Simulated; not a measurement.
# Cu2Te4Ga2, PBEsol with spin-orbit coupling: a self-consistent calculation at fixed positions

Program: an electronic-structure code (development build), plane waves with its own PAW datasets. The cell is strained, with displaced atoms. It was generated, and needn't be a real material.

## Input

Lengths are in Å, energies in eV and positions fractional. Keys for the starting density, mixing and convergence are left out.

```yaml
crystal:
  lattice:
    - [-0.162589, 5.987302, 0.101799]
    - [6.083532, -0.162589, -0.079022]
    - [3.038979, 2.811219, -5.587587]
  atoms:
    - { symbol: Cu, position: [0.987976, 0.992924, 0.994103] }
    - { symbol: Cu, position: [0.753767, 0.263525, 0.491998] }
    - { symbol: Te, position: [0.381528, 0.370775, 0.750268] }
    - { symbol: Te, position: [0.629723, 0.12662, 0.25418] }
    - { symbol: Te, position: [0.884287, 0.888079, 0.725788] }
    - { symbol: Te, position: [0.118107, 0.609599, 0.251217] }
    - { symbol: Ga, position: [0.495345, 0.499961, 0.028919] }
    - { symbol: Ga, position: [0.233654, 0.746196, 0.499271] }
kpoints:
  mp_grid: { grid: [4, 4, 3], shift: [0.0, 0.5, 0.5] }
magnetization:
  noncollinear: true
  spin_orbit: true
scf:
  occupations: { method: fermi_dirac }
hamiltonian:
  pseudopotentials: { kind: paw_fr }
  xc: pbesol
basis:
  ecutwfc: 420
```

## Result

- Free energy: -48282.7248 eV per cell, -6035.3406 eV per atom (its zero depends on the PAW datasets)
- Energy extrapolated to zero smearing: -48282.7227 eV per cell
- Valence electrons: 128
- k-points at the start of the run: 24
- Spin: spinor wavefunctions, with every site's spin moment under 0.01 μB

Electrons near each atom are the smooth valence density's integral over a sphere (radii in Å: Cu 1.40, Te 1.40, Ga 1.40). The spheres may overlap, only waves up to 11 Å⁻¹ are summed, and the values aren't ionic charges.

| Atom | Electrons |
|---|---|
| Cu 1 | 18.58 |
| Cu 2 | 18.82 |
| Te 3 | 14.23 |
| Te 4 | 14.31 |
| Te 5 | 14.31 |
| Te 6 | 14.35 |
| Ga 7 | 12.20 |
| Ga 8 | 12.20 |

Long-wave Fourier components of the smooth valence density, as the integral over the cell of the density times exp(-iG·r), in electrons:

| h k l | d, Å | Re | Im |
|---|---|---|---|
| 0 0 1 | 5.595 | -2.62 | -2.44 |
| 0 1 1 | 5.397 | 5.49 | 10.2 |
| 1 0 0 | 5.349 | 8.37 | 7.57 |
| 0 1 0 | 5.283 | 4.31 | -7.30 |
| 1 0 1 | 5.200 | 4.95 | -4.60 |
| 1 -1 0 | 4.379 | 0.06 | -0.68 |
| 1 1 1 | 4.152 | -0.32 | 1.40 |
| 1 -1 -1 | 3.523 | 48.0 | -39.7 |
| 1 -1 1 | 3.378 | 49.6 | 43.2 |
| 1 1 0 | 3.344 | 49.9 | 42.4 |
| 1 1 2 | 3.325 | 50.4 | -39.5 |
| 0 1 2 | 3.216 | 8.66 | -0.76 |
| 1 0 -1 | 3.214 | 2.10 | -7.74 |
| 0 1 -1 | 3.143 | 6.68 | 1.74 |

This state isn't known to be the ground state.
